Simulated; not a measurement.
# InNCe3, r2SCAN: a self-consistent calculation at fixed positions

Program: an electronic-structure code (development build), plane waves with its own PAW datasets. The cell is a known structure type with other elements put in, then strained and with its atoms displaced. It was generated, and needn't be a real material.

## Input

Lengths are in Å, energies in eV and positions fractional. Keys for the starting density, mixing and convergence are left out.

```yaml
crystal:
  lattice:
    - [5.042537, 0.053222, 0.113912]
    - [0.053222, 5.004445, -0.037433]
    - [0.113912, -0.037433, 4.883736]
  atoms:
    - { symbol: In, position: [0.999576, 0.999788, 0.989594] }
    - { symbol: "N", position: [0.499669, 0.50451, 0.495314] }
    - { symbol: Ce, position: [0.503207, 0.503255, 0.999109], spin: 1.0 }
    - { symbol: Ce, position: [0.002638, 0.514839, 0.494194], spin: 1.0 }
    - { symbol: Ce, position: [0.496254, 0.999023, 0.494699], spin: 1.0 }
kpoints:
  mp_grid: { grid: [4, 4, 4], shift: [0.5, 0.5, 0.5] }
magnetization:
  spin_polarized: true
scf:
  occupations: { method: fermi_dirac }
hamiltonian:
  pseudopotentials: { kind: paw }
  xc: r2scan
basis:
  ecutwfc: 500
```

## Result

- Free energy: -25770.7590 eV per cell, -5154.1518 eV per atom (its zero depends on the PAW datasets)
- Energy extrapolated to zero smearing: -25770.6605 eV per cell
- Valence electrons: 54
- k-points at the start of the run: 32
- Spin: collinear
- Total spin moment of the cell: about 3.0 μB

Electrons near each atom are the smooth valence density's integral over a sphere (radii in Å: In 1.40, N 1.02, Ce 1.40). The spheres may overlap, only waves up to 11 Å⁻¹ are summed, and the values aren't ionic charges. The spin moments are the program's own, from other spheres that don't overlap.

| Atom | Electrons | Spin moment, μB |
|---|---|---|
| In 1 | 11.54 | -0.10 |
| N 2 | 4.89 | -0.08 |
| Ce 3 | 9.42 | 0.80 |
| Ce 4 | 9.39 | 0.85 |
| Ce 5 | 9.39 | 0.84 |

Long-wave Fourier components of the smooth valence density, as its integral over the cell times exp(-iG·r), in electrons:

| h k l | d, Å | Re | Im |
|---|---|---|---|
| 1 0 0 | 5.038 | -2.11 | -0.15 |
| 0 1 0 | 5.003 | -2.06 | 1.13 |
| 0 0 1 | 4.880 | -2.03 | 0.03 |
| 1 1 0 | 3.589 | 6.86 | 0.16 |
| 1 0 1 | 3.589 | 6.78 | 1.03 |
| 0 1 -1 | 3.521 | 6.72 | -1.22 |
| 1 -1 0 | 3.512 | 6.81 | -0.40 |
| 0 1 1 | 3.466 | 6.74 | 0.12 |
| 1 0 -1 | 3.427 | 6.74 | -0.26 |
| 1 1 1 | 2.921 | 16.9 | 0.30 |
| 1 -1 1 | 2.911 | 16.8 | 1.01 |
| 1 1 -1 | 2.862 | 16.3 | -1.07 |
| 1 -1 -1 | 2.794 | 15.7 | -0.38 |
| 2 0 0 | 2.519 | 18.9 | -0.04 |

This state isn't known to be the ground state. An open f shell has many self-consistent states, and a run often ends in a higher one.
